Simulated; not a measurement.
# Sn4Lu4Au4, PBE: a self-consistent calculation at fixed positions

Program: an electronic-structure code (development build), plane waves with its own PAW datasets. The cell is strained, with displaced atoms. It was generated, and needn't be a real material.

## Input

Lengths are in Å, energies in eV and positions fractional. Keys for the starting density, mixing and convergence are left out.

```yaml
crystal:
  lattice:
    - [-3.276451, 0.000954, 3.27358]
    - [3.277, -6.552586, 3.272221]
    - [3.275373, 6.552866, 3.274409]
  atoms:
    - { symbol: Sn, position: [0.0367, 0.001728, 0.010993] }
    - { symbol: Sn, position: [0.002241, 0.506698, 0.501454] }
    - { symbol: Sn, position: [0.51584, 0.999878, 0.503046] }
    - { symbol: Sn, position: [0.506523, 0.484649, 0.995934] }
    - { symbol: Lu, position: [0.986718, 0.256275, 0.724515] }
    - { symbol: Lu, position: [0.997597, 0.761008, 0.256898] }
    - { symbol: Lu, position: [0.468804, 0.23671, 0.258682] }
    - { symbol: Lu, position: [0.487343, 0.749698, 0.745713] }
    - { symbol: Au, position: [0.009181, 0.122834, 0.380317] }
    - { symbol: Au, position: [0.987793, 0.627251, 0.882121] }
    - { symbol: Au, position: [0.489935, 0.110021, 0.875407] }
    - { symbol: Au, position: [0.520923, 0.629669, 0.367811] }
kpoints:
  mp_grid: { grid: [4, 3, 3], shift: [0.0, 0.5, 0.5] }
magnetization:
  spin_polarized: false
scf:
  occupations: { method: fermi_dirac }
  lower_state_search: "off"
hamiltonian:
  pseudopotentials: { kind: paw }
  xc: pbe
basis:
  ecutwfc: 420
```

## Result

- Free energy: -135632.0283 eV per cell, -11302.6690 eV per atom (its zero depends on the PAW datasets)
- Energy extrapolated to zero smearing: -135632.0070 eV per cell
- Valence electrons: 232
- k-points at the start of the run: 19
- Spin: not polarised

Electrons near each atom are the smooth valence density's integral over a sphere (radii in Å: Sn 1.40, Lu 1.40, Au 1.40). The spheres may overlap, only waves up to 11 Å⁻¹ are summed, and the values aren't ionic charges.

| Atom | Electrons |
|---|---|
| Sn 1 | 12.40 |
| Sn 2 | 12.35 |
| Sn 3 | 12.41 |
| Sn 4 | 12.31 |
| Lu 5 | 22.96 |
| Lu 6 | 22.97 |
| Lu 7 | 22.96 |
| Lu 8 | 22.93 |
| Au 9 | 18.23 |
| Au 10 | 18.07 |
| Au 11 | 18.07 |
| Au 12 | 18.08 |

Long-wave Fourier components of the smooth valence density, as the integral over the cell of the density times exp(-iG·r), in electrons:

| h k l | d, Å | Re | Im |
|---|---|---|---|
| 0 0 1 | 7.564 | -5.84 | -1.15 |
| 0 1 0 | 7.564 | 4.44 | 1.17 |
| 0 1 -1 | 6.553 | -0.71 | 6.92 |
| 1 0 0 | 4.632 | 0.27 | -3.43 |
| 0 1 1 | 4.631 | -0.26 | -0.71 |
| 1 -1 0 | 3.952 | 1.94 | -5.21 |
| 0 1 -2 | 3.951 | 4.66 | -2.45 |
| 0 2 -1 | 3.951 | 10.1 | 0.25 |
| 1 0 -1 | 3.951 | -0.12 | -1.82 |
| 1 0 1 | 3.949 | -6.25 | -4.61 |
| 1 1 0 | 3.948 | -6.43 | -5.27 |
| 1 -1 1 | 3.783 | -40.0 | -69.6 |
| 0 0 2 | 3.782 | -36.1 | 50.7 |
| 0 2 0 | 3.782 | -36.2 | -53.5 |

This state isn't known to be the ground state.
